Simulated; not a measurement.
# Bi2Pb4, PBE: a self-consistent calculation at fixed positions

Program: an electronic-structure code (development build), plane waves with its own PAW datasets. The cell is a known structure type with other elements put in, at an estimated volume. It was generated, and needn't be a real material.

## Input

Lengths are in Å, energies in eV and positions fractional. Keys for the starting density, mixing and convergence are left out.

```yaml
crystal:
  lattice:
    - [0.0, 6.211899, 0.0]
    - [7.660978, -3.10595, 0.0]
    - [3.317056, 0.0, -7.08115]
  atoms:
    - { symbol: Bi, position: [0.818, 0.636, 0.631] }
    - { symbol: Bi, position: [0.182, 0.364, 0.369] }
    - { symbol: Pb, position: [0.145, 0.29, 0.895] }
    - { symbol: Pb, position: [0.855, 0.71, 0.105] }
    - { symbol: Pb, position: [0.524, 0.048, 0.743] }
    - { symbol: Pb, position: [0.476, 0.952, 0.257] }
kpoints:
  mp_grid: { grid: [3, 3, 3], shift: [0.0, 0.5, 0.5] }
magnetization:
  spin_polarized: false
scf:
  occupations: { method: cold, width: 0.016 }
  lower_state_search: "off"
hamiltonian:
  pseudopotentials: { kind: paw }
  xc: pbe
basis:
  ecutwfc: 420
```

## Result

- Free energy: -72414.1362 eV per cell, -12069.0227 eV per atom (its zero depends on the PAW datasets)
- Energy extrapolated to zero smearing: -72414.1360 eV per cell
- Valence electrons: 86
- k-points at the start of the run: 10
- Spin: not polarised

Electrons near each atom are the smooth valence density's integral over a sphere (radii in Å: Bi 1.40, Pb 1.40). The spheres may overlap, only waves up to 11 Å⁻¹ are summed, and the values aren't ionic charges.

| Atom | Electrons |
|---|---|
| Bi 1 | 12.61 |
| Bi 2 | 12.61 |
| Pb 3 | 11.78 |
| Pb 4 | 11.78 |
| Pb 5 | 11.77 |
| Pb 6 | 11.77 |

Long-wave Fourier components of the smooth valence density, as its integral over the cell times exp(-iG·r), in electrons:

| h k l | d, Å | Re | Im |
|---|---|---|---|
| 0 0 1 | 7.081 | 0.33 | 0.00 |
| 0 1 0 | 6.938 | -0.07 | 0.00 |
| 0 1 1 | 6.530 | 12.9 | 0.00 |
| 1 0 0 | 5.670 | 1.64 | 0.00 |
| 1 -1 0 | 5.670 | 1.64 | 0.00 |
| 1 0 1 | 4.855 | -3.38 | 0.00 |
| 1 -1 -1 | 4.855 | -3.38 | 0.00 |
| 0 1 -1 | 4.153 | -1.17 | 0.00 |
| 1 0 -1 | 4.093 | 11.6 | 0.00 |
| 1 -1 1 | 4.093 | 11.6 | 0.00 |
| 0 1 2 | 3.892 | 14.1 | 0.00 |
| 1 1 1 | 3.872 | 0.75 | 0.00 |
| 1 -2 -1 | 3.872 | 0.75 | 0.00 |
| 0 2 1 | 3.821 | 7.65 | 0.00 |

This state isn't known to be the ground state.
